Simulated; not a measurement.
# Be3ZnPd4, LDA with spin-orbit coupling: a self-consistent calculation at fixed positions

Program: an electronic-structure code (development build), plane waves with its own PAW datasets. The cell is a crystal's, with a point defect. It was generated, and needn't be a real material.

## Input

Lengths are in Å, energies in eV and positions fractional. Keys for the starting density, mixing and convergence are left out.

```yaml
crystal:
  lattice:
    - [2.84034, 0.010581, -2.859136]
    - [0.01533, 5.711763, -0.005833]
    - [2.819593, 0.004749, 2.838388]
  atoms:
    - { symbol: Be, position: [0.960546, 0.995955, 0.020632] }
    - { symbol: Be, position: [0.002458, 0.477871, 0.014534] }
    - { symbol: Be, position: [0.522136, 0.95836, 0.496931] }
    - { symbol: Zn, position: [0.499685, 0.481369, 0.528212] }
    - { symbol: Pd, position: [0.007559, 0.25684, 0.53667], spin: 1, spin_axis: [0.70475, 0.00119, 0.70945] }
    - { symbol: Pd, position: [0.048578, 0.717922, 0.494429], spin: 1, spin_axis: [0.70475, 0.00119, 0.70945] }
    - { symbol: Pd, position: [0.506803, 0.258493, 0.978727], spin: 1, spin_axis: [0.70475, 0.00119, 0.70945] }
    - { symbol: Pd, position: [0.517992, 0.750166, 0.990914], spin: 1, spin_axis: [0.70475, 0.00119, 0.70945] }
kpoints:
  mp_grid: { grid: [5, 3, 5], shift: [0.0, 0.5, 0.0] }
magnetization:
  noncollinear: true
  spin_orbit: true
scf:
  occupations: { method: fermi_dirac }
hamiltonian:
  pseudopotentials: { kind: paw_fr }
  xc: lda
basis:
  ecutwfc: 420
```

## Result

- Free energy: -30900.4697 eV per cell, -3862.5587 eV per atom (its zero depends on the PAW datasets)
- Energy extrapolated to zero smearing: -30900.4313 eV per cell
- Valence electrons: 90
- k-points at the start of the run: 75
- Spin: spinor wavefunctions, with every site's spin moment under 0.01 μB

Electrons near each atom are the smooth valence density's integral over a sphere (radii in Å: Be 1.31, Zn 1.40, Pd 1.40). The spheres may overlap, only waves up to 11 Å⁻¹ are summed, and the values aren't ionic charges.

| Atom | Electrons |
|---|---|
| Be 1 | 2.03 |
| Be 2 | 2.26 |
| Be 3 | 2.08 |
| Zn 4 | 12.44 |
| Pd 5 | 17.69 |
| Pd 6 | 17.69 |
| Pd 7 | 17.73 |
| Pd 8 | 17.65 |

Long-wave Fourier components of the smooth valence density, as its integral over the cell times exp(-iG·r), in electrons:

| h k l | d, Å | Re | Im |
|---|---|---|---|
| 0 1 0 | 5.712 | -13.9 | -1.33 |
| 1 0 0 | 4.030 | -9.25 | -2.33 |
| 0 0 1 | 4.001 | -8.29 | 6.83 |
| 1 1 0 | 3.301 | 8.02 | 1.08 |
| 1 -1 0 | 3.285 | 3.64 | 1.03 |
| 0 1 1 | 3.280 | 14.8 | -0.94 |
| 0 1 -1 | 3.273 | 5.94 | 2.48 |
| 0 2 0 | 2.856 | -34.3 | 0.19 |
| 1 0 -1 | 2.849 | -33.9 | 7.22 |
| 1 0 1 | 2.830 | -34.0 | 4.17 |
| 1 1 -1 | 2.551 | -9.29 | -2.24 |
| 1 -1 -1 | 2.547 | 0.50 | -1.73 |
| 1 1 1 | 2.541 | -5.82 | 0.07 |
| 1 -1 1 | 2.530 | -2.83 | 1.46 |

This state isn't known to be the ground state.
